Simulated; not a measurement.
# FeKTe3, PBE: a self-consistent calculation at fixed positions

Program: an electronic-structure code (development build), plane waves with its own PAW datasets. The cell is a known structure type with other elements put in, at an estimated volume. It was generated, and needn't be a real material.

## Input

Lengths are in Å, energies in eV and positions fractional. Keys for the starting density, mixing and convergence are left out.

```yaml
crystal:
  lattice:
    - [5.087651, 0.0, 0.0]
    - [0.0, 5.087651, 0.0]
    - [0.0, 0.0, 5.087651]
  atoms:
    - { symbol: Fe, position: [0.0, 0.0, 0.0] }
    - { symbol: K, position: [0.5, 0.5, 0.5] }
    - { symbol: Te, position: [0.5, 0.0, 0.0] }
    - { symbol: Te, position: [0.0, 0.5, 0.0] }
    - { symbol: Te, position: [0.0, 0.0, 0.5] }
kpoints:
  mp_grid: { grid: [4, 4, 4], shift: [0.0, 0.0, 0.0] }
magnetization:
  spin_polarized: false
scf:
  occupations: { method: fermi_dirac, width: 0.0328 }
  lower_state_search: "off"
hamiltonian:
  pseudopotentials: { kind: paw }
  xc: pbe
basis:
  ecutwfc: 420
```

## Result

- Free energy: -26957.7888 eV per cell, -5391.5578 eV per atom (its zero depends on the PAW datasets)
- Energy extrapolated to zero smearing: -26957.7738 eV per cell
- Valence electrons: 73
- k-points at the start of the run: 10
- Spin: not polarised

Electrons near each atom are the smooth valence density's integral over a sphere (radii in Å: Fe 1.40, K 1.40, Te 1.40). The spheres may overlap, only waves up to 11 Å⁻¹ are summed, and the values aren't ionic charges.

| Atom | Electrons |
|---|---|
| Fe 1 | 15.98 |
| K 2 | 7.86 |
| Te 3 | 14.12 |
| Te 4 | 14.12 |
| Te 5 | 14.12 |

Long-wave Fourier components of the smooth valence density, as its integral over the cell times exp(-iG·r), in electrons:

| h k l | d, Å | Re | Im |
|---|---|---|---|
| 0 0 1 | 5.088 | 20.0 | 0.00 |
| 0 1 0 | 5.088 | 20.0 | 0.00 |
| 1 0 0 | 5.088 | 20.0 | 0.00 |
| 0 1 1 | 3.598 | 7.52 | 0.00 |
| 0 1 -1 | 3.598 | 7.52 | 0.00 |
| 1 0 1 | 3.598 | 7.52 | 0.00 |
| 1 0 -1 | 3.598 | 7.52 | 0.00 |
| 1 1 0 | 3.598 | 7.52 | 0.00 |
| 1 -1 0 | 3.598 | 7.52 | 0.00 |
| 1 1 1 | 2.937 | -21.1 | 0.00 |
| 1 1 -1 | 2.937 | -21.1 | 0.00 |
| 1 -1 1 | 2.937 | -21.1 | 0.00 |
| 1 -1 -1 | 2.937 | -21.1 | 0.00 |
| 0 0 2 | 2.544 | 38.5 | 0.00 |

This state isn't known to be the ground state.
